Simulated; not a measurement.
# Fe4Cl4O4, PBE +U: a self-consistent calculation at fixed positions

Program: an electronic-structure code (development build), plane waves with its own PAW datasets. The cell matches entry 2106381 of the Crystallography Open Database, at 1.035 times its volume per atom.

## Input

Lengths are in Å, energies in eV and positions fractional. Keys for the starting density, mixing and convergence are left out.

```yaml
crystal:
  lattice:
    - [3.8231978, 0.0, 0.0]
    - [0.0, 16.01495077, 0.0]
    - [0.0, 0.0, 3.33973522]
  atoms:
    - { symbol: Fe, position: [0.25, 0.05784, 0.75] }
    - { symbol: Fe, position: [0.25, 0.55784, 0.75] }
    - { symbol: Fe, position: [0.75, 0.44216, 0.25] }
    - { symbol: Fe, position: [0.75, 0.94216, 0.25] }
    - { symbol: Cl, position: [0.25, 0.165015, 0.25] }
    - { symbol: Cl, position: [0.25, 0.665015, 0.25] }
    - { symbol: Cl, position: [0.75, 0.334985, 0.75] }
    - { symbol: Cl, position: [0.75, 0.834985, 0.75] }
    - { symbol: O, position: [0.25, 0.47584, 0.25] }
    - { symbol: O, position: [0.25, 0.97584, 0.25] }
    - { symbol: O, position: [0.75, 0.02416, 0.75] }
    - { symbol: O, position: [0.75, 0.52416, 0.75] }
kpoints:
  mp_grid: { grid: [5, 2, 5], shift: [0.0, 0.0, 0.0] }
magnetization:
  spin_polarized: true
scf:
  occupations: { method: fermi_dirac }
hamiltonian:
  pseudopotentials: { kind: paw }
  xc: pbe
  hubbard:
    projectors: all-electron-ortho-atomic
    sites: [{ species: Fe, l: d, u: 5.3, j: 0.69 }]
basis:
  ecutwfc: 420
```

## Result

- Free energy: -24504.4977 eV per cell, -2042.0415 eV per atom (its zero depends on the PAW datasets)
- Energy extrapolated to zero smearing: -24504.4975 eV per cell
- Valence electrons: 116
- k-points at the start of the run: 26 (the crystal's symmetry wasn't imposed)
- Spin: collinear
- Total spin moment of the cell: about 0.0 μB

Electrons near each atom are the smooth valence density's integral over a sphere (radii in Å: Fe 1.40, Cl 1.28, O 0.95). The spheres may overlap, only waves up to 11 Å⁻¹ are summed, and the values aren't ionic charges. The spin moments are the program's own, from other spheres that don't overlap.

| Atom | Electrons | Spin moment, μB |
|---|---|---|
| Fe 1 | 15.45 | 3.86 |
| Fe 2 | 15.45 | 3.86 |
| Fe 3 | 15.45 | -3.86 |
| Fe 4 | 15.45 | -3.86 |
| Cl 5 | 6.23 | 0.18 |
| Cl 6 | 6.23 | 0.18 |
| Cl 7 | 6.23 | -0.18 |
| Cl 8 | 6.23 | -0.18 |
| O 9 | 5.72 | 0.01 |
| O 10 | 5.72 | 0.01 |
| O 11 | 5.72 | -0.01 |
| O 12 | 5.72 | -0.01 |

Long-wave Fourier components of the smooth valence density, as its integral over the cell times exp(-iG·r), in electrons:

| h k l | d, Å | Re | Im |
|---|---|---|---|
| 0 2 0 | 8.008 | 54.4 | 0.00 |
| 0 4 0 | 4.004 | 12.5 | 0.00 |
| 1 2 0 | 3.450 | -40.4 | 0.00 |
| 1 -2 0 | 3.450 | 40.4 | 0.00 |
| 0 2 1 | 3.082 | 22.5 | 0.00 |
| 0 2 -1 | 3.082 | -22.5 | 0.00 |
| 1 4 0 | 2.765 | -22.3 | 0.00 |
| 1 -4 0 | 2.765 | 22.3 | 0.00 |
| 0 6 0 | 2.669 | -2.04 | 0.00 |
| 0 4 1 | 2.565 | 58.4 | 0.00 |
| 0 4 -1 | 2.565 | -58.4 | 0.00 |
| 1 0 1 | 2.515 | 13.9 | 0.00 |
| 1 0 -1 | 2.515 | -13.9 | 0.00 |
| 1 2 1 | 2.400 | 18.9 | 0.00 |

This state isn't known to be the ground state.
